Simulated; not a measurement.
# GeS4, r2SCAN: a self-consistent calculation at fixed positions

Program: an electronic-structure code (development build), plane waves with its own PAW datasets. The cell is a known structure type with other elements put in, then strained and with its atoms displaced. It was generated, and needn't be a real material.

## Input

Lengths are in Å, energies in eV and positions fractional. Keys for the starting density, mixing and convergence are left out.

```yaml
crystal:
  lattice:
    - [-3.267674, 3.277096, 3.2681]
    - [3.276947, -3.278671, 3.278949]
    - [3.261789, 3.272786, -3.269675]
  atoms:
    - { symbol: Ge, position: [0.976463, 0.974456, 0.988036] }
    - { symbol: S, position: [0.329838, 0.346113, 0.363286] }
    - { symbol: S, position: [0.637239, 0.979285, 0.970833] }
    - { symbol: S, position: [0.980563, 0.000964, 0.616243] }
    - { symbol: S, position: [0.98958, 0.675343, 0.033932] }
kpoints:
  mp_grid: { grid: [4, 4, 4], shift: [0.5, 0.5, 0.5] }
magnetization:
  spin_polarized: false
scf:
  occupations: { method: fermi_dirac }
  lower_state_search: "off"
hamiltonian:
  pseudopotentials: { kind: paw }
  xc: r2scan
basis:
  ecutwfc: 500
```

## Result

- Free energy: -7919.6002 eV per cell, -1583.9200 eV per atom (its zero depends on the PAW datasets)
- Energy extrapolated to zero smearing: -7919.4784 eV per cell
- Valence electrons: 38
- k-points at the start of the run: 32
- Spin: not polarised

Electrons near each atom are the smooth valence density's integral over a sphere (radii in Å: Ge 1.40, S 1.32). The spheres may overlap, only waves up to 11 Å⁻¹ are summed, and the values aren't ionic charges.

| Atom | Electrons |
|---|---|
| Ge 1 | 14.77 |
| S 2 | 5.16 |
| S 3 | 5.42 |
| S 4 | 5.07 |
| S 5 | 5.58 |

Long-wave Fourier components of the smooth valence density, as its integral over the cell times exp(-iG·r), in electrons:

| h k l | d, Å | Re | Im |
|---|---|---|---|
| 0 1 0 | 4.633 | 15.5 | 2.67 |
| 1 -1 0 | 4.632 | 15.9 | 0.47 |
| 0 1 -1 | 4.632 | 14.1 | 1.73 |
| 1 0 0 | 4.629 | 15.0 | 2.02 |
| 0 0 1 | 4.623 | 13.9 | 0.36 |
| 1 0 -1 | 4.620 | 14.8 | 3.35 |
| 1 -1 1 | 3.275 | 2.41 | -0.39 |
| 1 1 -1 | 3.273 | 3.12 | 1.99 |
| 1 -1 -1 | 3.269 | 4.50 | -1.24 |
| 1 -2 1 | 2.676 | 7.16 | 3.73 |
| 0 2 -1 | 2.676 | 7.45 | -2.66 |
| 1 -2 0 | 2.675 | 7.34 | 3.70 |
| 1 1 0 | 2.674 | 7.12 | 8.02 |
| 2 -1 0 | 2.673 | 8.86 | -4.06 |

This state isn't known to be the ground state.
